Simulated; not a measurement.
# Pd3Si3Y2, r2SCAN: a self-consistent calculation at fixed positions

Program: an electronic-structure code (development build), plane waves with its own PAW datasets. The cell is a crystal's, with a point defect. It was generated, and needn't be a real material.

## Input

Lengths are in Å, energies in eV and positions fractional. Keys for the starting density, mixing and convergence are left out.

```yaml
crystal:
  lattice:
    - [3.453444, 6.129984, -0.053722]
    - [-3.440202, 6.122339, 0.018638]
    - [-0.035031, -0.009806, 3.528264]
  atoms:
    - { symbol: Pd, position: [0.011564, 0.988406, 0.493849] }
    - { symbol: Si, position: [0.230955, 0.777113, 0.987767] }
    - { symbol: Si, position: [0.734173, 0.024873, 0.030911] }
    - { symbol: Si, position: [0.01827, 0.223759, 0.036363] }
    - { symbol: Pd, position: [0.301217, 0.35787, 0.99746] }
    - { symbol: Pd, position: [0.661499, 0.653064, 0.004272] }
    - { symbol: "Y", position: [0.559292, 0.446534, 0.493284] }
    - { symbol: "Y", position: [0.392565, 0.008243, 0.486198] }
kpoints:
  mp_grid: { grid: [3, 3, 5], shift: [0.0, 0.0, 0.0] }
magnetization:
  spin_polarized: false
scf:
  occupations: { method: fermi_dirac }
  lower_state_search: "off"
hamiltonian:
  pseudopotentials: { kind: paw }
  xc: r2scan
basis:
  ecutwfc: 500
```

## Result

- Free energy: -30597.2912 eV per cell, -3824.6614 eV per atom (its zero depends on the PAW datasets)
- Energy extrapolated to zero smearing: -30597.2319 eV per cell
- Valence electrons: 88
- k-points at the start of the run: 23
- Spin: not polarised

Electrons near each atom are the smooth valence density's integral over a sphere (radii in Å: Pd 1.40, Si 1.40, Y 1.40). The spheres may overlap, only waves up to 11 Å⁻¹ are summed, and the values aren't ionic charges.

| Atom | Electrons |
|---|---|
| Pd 1 | 17.92 |
| Si 2 | 3.75 |
| Si 3 | 3.28 |
| Si 4 | 3.54 |
| Pd 5 | 17.43 |
| Pd 6 | 17.49 |
| Y 7 | 9.12 |
| Y 8 | 9.13 |

Long-wave Fourier components of the smooth valence density, as its integral over the cell times exp(-iG·r), in electrons:

| h k l | d, Å | Re | Im |
|---|---|---|---|
| 1 1 0 | 6.126 | 5.93 | -6.91 |
| 1 0 0 | 6.013 | -9.71 | -5.42 |
| 0 1 0 | 6.002 | 1.05 | -1.97 |
| 0 0 1 | 3.528 | 5.43 | -2.03 |
| 2 1 0 | 3.517 | 32.7 | 9.50 |
| 1 2 0 | 3.510 | 26.6 | -0.35 |
| 1 -1 0 | 3.446 | 36.2 | -3.73 |
| 1 0 -1 | 3.070 | -12.2 | 0.90 |
| 1 1 -1 | 3.064 | -21.9 | 2.50 |
| 2 2 0 | 3.063 | 4.61 | 2.26 |
| 0 1 1 | 3.061 | -24.9 | 0.57 |
| 1 1 1 | 3.050 | -23.4 | 2.04 |
| 0 1 -1 | 3.022 | -24.6 | 2.34 |
| 1 0 1 | 3.016 | -11.3 | 0.89 |

This state isn't known to be the ground state.
